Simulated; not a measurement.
# Cd2In4Se8, r2SCAN: a self-consistent calculation at fixed positions

Program: an electronic-structure code (development build), plane waves with its own PAW datasets. The cell is a known structure type with other elements put in, then strained and with its atoms displaced. It was generated, and needn't be a real material.

## Input

Lengths are in Å, energies in eV and positions fractional. Keys for the starting density, mixing and convergence are left out.

```yaml
crystal:
  lattice:
    - [0.106047, 5.189016, 5.619837]
    - [5.908192, 0.098111, 5.627772]
    - [5.905938, 5.194697, 0.100366]
  atoms:
    - { symbol: Cd, position: [0.022095, 0.978565, 0.997195] }
    - { symbol: Cd, position: [0.264972, 0.246274, 0.226418] }
    - { symbol: In, position: [0.625978, 0.617273, 0.640335] }
    - { symbol: In, position: [0.154626, 0.604628, 0.611802] }
    - { symbol: In, position: [0.630057, 0.642375, 0.087178] }
    - { symbol: In, position: [0.61089, 0.147361, 0.640038] }
    - { symbol: Se, position: [0.340585, 0.390978, 0.433267] }
    - { symbol: Se, position: [0.42248, 0.833741, 0.877673] }
    - { symbol: Se, position: [0.397127, 0.387478, 0.810565] }
    - { symbol: Se, position: [0.867812, 0.422868, 0.848673] }
    - { symbol: Se, position: [0.846386, 0.376204, 0.383967] }
    - { symbol: Se, position: [0.862654, 0.859206, 0.892781] }
    - { symbol: Se, position: [0.383404, 0.832191, 0.410052] }
    - { symbol: Se, position: [0.824809, 0.883712, 0.381879] }
kpoints:
  mp_grid: { grid: [3, 3, 3], shift: [0.0, 0.0, 0.5] }
magnetization:
  spin_polarized: false
scf:
  occupations: { method: cold, width: 0.0453 }
  lower_state_search: "off"
hamiltonian:
  pseudopotentials: { kind: paw }
  xc: r2scan
basis:
  ecutwfc: 500
```

## Result

- Free energy: -82812.2670 eV per cell, -5915.1619 eV per atom (its zero depends on the PAW datasets)
- Energy extrapolated to zero smearing: -82812.2670 eV per cell
- Valence electrons: 220
- k-points at the start of the run: 14
- Spin: not polarised

Electrons near each atom are the smooth valence density's integral over a sphere (radii in Å: Cd 1.40, In 1.40, Se 1.40). The spheres may overlap, only waves up to 11 Å⁻¹ are summed, and the values aren't ionic charges.

| Atom | Electrons |
|---|---|
| Cd 1 | 18.81 |
| Cd 2 | 18.65 |
| In 3 | 11.73 |
| In 4 | 11.83 |
| In 5 | 11.79 |
| In 6 | 11.63 |
| Se 7 | 15.36 |
| Se 8 | 15.51 |
| Se 9 | 15.50 |
| Se 10 | 15.30 |
| Se 11 | 15.15 |
| Se 12 | 15.24 |
| Se 13 | 15.26 |
| Se 14 | 15.13 |

Long-wave Fourier components of the smooth valence density, as the integral over the cell of the density times exp(-iG·r), in electrons:

| h k l | d, Å | Re | Im |
|---|---|---|---|
| 1 1 1 | 6.467 | -4.77 | -3.00 |
| 0 0 1 | 6.314 | -4.16 | 12.3 |
| 1 0 0 | 6.311 | -10.5 | 2.90 |
| 0 1 0 | 6.308 | -10.0 | 9.12 |
| 0 1 1 | 5.852 | 9.00 | -1.48 |
| 1 1 0 | 5.572 | -3.22 | 1.19 |
| 1 0 1 | 5.142 | 5.92 | -2.36 |
| 1 2 1 | 4.074 | 33.2 | 19.2 |
| 1 0 -1 | 3.998 | 31.9 | 13.9 |
| 1 1 2 | 3.899 | 35.1 | -2.23 |
| 1 -1 0 | 3.827 | 32.7 | 6.39 |
| 2 1 1 | 3.811 | 30.3 | 4.90 |
| 0 1 -1 | 3.747 | 33.6 | 20.5 |
| 1 2 2 | 3.511 | 23.3 | -28.8 |

This state isn't known to be the ground state.
